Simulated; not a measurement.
# EuTa4In8, PBE: a self-consistent calculation at fixed positions

Program: an electronic-structure code (development build), plane waves with its own PAW datasets. The cell is a slab in vacuum. It was generated, and needn't be a real material.

## Input

Lengths are in Å, energies in eV and positions fractional. Keys for the starting density, mixing and convergence are left out.

```yaml
crystal:
  lattice:
    - [7.66834, 0.0, 0.0]
    - [-2.889752, -10.385354, 0.0]
    - [0.0, 0.0, 14.3793]
  atoms:
    - { symbol: Eu, position: [0.941569, 0.090842, 0.042127] }
    - { symbol: Ta, position: [0.401372, 0.270291, 0.158655] }
    - { symbol: Ta, position: [0.964383, 0.570083, 0.04908] }
    - { symbol: Ta, position: [0.454184, 0.041552, 0.0347] }
    - { symbol: Ta, position: [0.886478, 0.734818, 0.180656] }
    - { symbol: In, position: [0.182731, 0.666026, 0.195247] }
    - { symbol: In, position: [0.199704, 0.007456, 0.202827] }
    - { symbol: In, position: [0.558757, 0.843136, 0.121969] }
    - { symbol: In, position: [0.550915, 0.53138, 0.110865] }
    - { symbol: In, position: [0.660379, 0.1356, 0.21157] }
    - { symbol: In, position: [0.769074, 0.329634, 0.047623] }
    - { symbol: In, position: [0.093176, 0.386529, 0.103213] }
    - { symbol: In, position: [0.205595, 0.815084, 0.024866] }
kpoints:
  mp_grid: { grid: [3, 2, 1], shift: [0.0, 0.5, 0.0] }
magnetization:
  spin_polarized: false
scf:
  occupations: { method: fermi_dirac }
  lower_state_search: "off"
hamiltonian:
  pseudopotentials: { kind: paw }
  xc: pbe
basis:
  ecutwfc: 420
```

## Result

- Free energy: -93254.8075 eV per cell, -7173.4467 eV per atom (its zero depends on the PAW datasets)
- Energy extrapolated to zero smearing: -93254.1213 eV per cell
- Valence electrons: 173
- k-points at the start of the run: 3
- Spin: not polarised

Electrons near each atom are the smooth valence density's integral over a sphere (radii in Å: Eu 1.40, Ta 1.40, In 1.40). The spheres may overlap, only waves up to 11 Å⁻¹ are summed, and the values aren't ionic charges.

| Atom | Electrons |
|---|---|
| Eu 1 | 14.69 |
| Ta 2 | 10.90 |
| Ta 3 | 11.27 |
| Ta 4 | 10.97 |
| Ta 5 | 10.98 |
| In 6 | 11.61 |
| In 7 | 11.40 |
| In 8 | 11.47 |
| In 9 | 11.42 |
| In 10 | 11.43 |
| In 11 | 11.68 |
| In 12 | 11.71 |
| In 13 | 11.62 |

Long-wave Fourier components of the smooth valence density, as its integral over the cell times exp(-iG·r), in electrons:

| h k l | d, Å | Re | Im |
|---|---|---|---|
| 0 0 1 | 14.379 | 116 | -99.2 |
| 0 1 0 | 10.385 | 10.0 | -0.61 |
| 0 1 1 | 8.419 | 5.42 | -7.36 |
| 0 1 -1 | 8.419 | 1.08 | 1.66 |
| 1 0 0 | 7.388 | 8.09 | -4.63 |
| 0 0 2 | 7.190 | 18.0 | -102 |
| 1 -1 0 | 6.966 | -28.2 | -16.8 |
| 1 0 1 | 6.571 | 3.67 | 1.24 |
| 1 0 -1 | 6.571 | 14.0 | -0.85 |
| 1 -1 1 | 6.269 | -33.1 | 2.06 |
| 1 -1 -1 | 6.269 | -10.4 | -15.5 |
| 0 1 2 | 5.911 | -2.50 | -1.69 |
| 0 1 -2 | 5.911 | -2.49 | -12.3 |
| 1 1 0 | 5.377 | 2.39 | 3.41 |

This state isn't known to be the ground state.
